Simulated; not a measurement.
# Cs4P6, a composed functional: a self-consistent calculation at fixed positions

Program: an electronic-structure code (development build), plane waves with its own PAW datasets. The cell is a known structure type with other elements put in, at an estimated volume. It was generated, and needn't be a real material.

## Input

Lengths are in Å, energies in eV and positions fractional. Keys for the starting density, mixing and convergence are left out.

```yaml
crystal:
  lattice:
    - [-4.869214, 0.0, 4.550526]
    - [4.869214, 0.0, 4.550526]
    - [0.0, 7.388417, 4.550526]
  atoms:
    - { symbol: Cs, position: [0.718, 0.282, 0.0] }
    - { symbol: Cs, position: [0.282, 0.718, 0.0] }
    - { symbol: Cs, position: [0.75, 0.25, 0.5] }
    - { symbol: Cs, position: [0.25, 0.75, 0.5] }
    - { symbol: P, position: [0.1333, 0.1333, 0.147] }
    - { symbol: P, position: [0.2803, 0.2803, 0.853] }
    - { symbol: P, position: [0.8667, 0.8667, 0.853] }
    - { symbol: P, position: [0.7197, 0.7197, 0.147] }
    - { symbol: P, position: [0.8519, 0.8519, 0.2962] }
    - { symbol: P, position: [0.1481, 0.1481, 0.7038] }
kpoints:
  mp_grid: { grid: [2, 2, 1], shift: [0, 0, 0] }
magnetization:
  spin_polarized: false
scf:
  occupations: { method: fermi_dirac }
hamiltonian:
  pseudopotentials: { kind: paw }
  xc: { exchange: pbe, correlation: pbe, exx: { coeff: 0.348 } }
basis:
  ecutwfc: 420
```

## Result

The hybrid ran on the mesh above. Its free energy and density were then corrected to a 3×3×3 mesh, by adding the change that a PBE run showed between the two meshes.

- Free energy: -27249.3467 eV per cell, -2724.9347 eV per atom (its zero depends on the PAW datasets)
- Valence electrons: 66
- k-points at the start of the run: 3
- Spin: not polarised

Electrons near each atom are the smooth valence density's integral over a sphere (radii in Å: Cs 1.40, P 1.39). The spheres may overlap, only waves up to 11 Å⁻¹ are summed, and the values aren't ionic charges.

| Atom | Electrons |
|---|---|
| Cs 1 | 6.72 |
| Cs 2 | 6.72 |
| Cs 3 | 6.70 |
| Cs 4 | 6.70 |
| P 5 | 4.70 |
| P 6 | 4.70 |
| P 7 | 4.70 |
| P 8 | 4.70 |
| P 9 | 4.68 |
| P 10 | 4.68 |

Long-wave Fourier components of the smooth valence density, as its integral over the cell times exp(-iG·r), in electrons:

| h k l | d, Å | Re | Im |
|---|---|---|---|
| 0 0 1 | 7.388 | 8.00 | 0.00 |
| 0 1 0 | 6.064 | 5.90 | 0.00 |
| 0 1 1 | 6.064 | 5.90 | 0.00 |
| 1 0 0 | 6.064 | 5.90 | 0.00 |
| 1 0 1 | 6.064 | 5.90 | 0.00 |
| 1 -1 0 | 4.869 | -1.27 | 0.00 |
| 1 1 1 | 4.551 | -4.84 | 0.00 |
| 1 -1 1 | 4.066 | 5.87 | 0.00 |
| 1 -1 -1 | 4.066 | 5.87 | 0.00 |
| 0 1 2 | 3.958 | -6.64 | 0.00 |
| 0 1 -1 | 3.958 | -6.65 | 0.00 |
| 1 0 2 | 3.958 | -6.64 | 0.00 |
| 1 0 -1 | 3.958 | -6.65 | 0.00 |
| 1 1 0 | 3.875 | 10.5 | 0.00 |

This state isn't known to be the ground state.
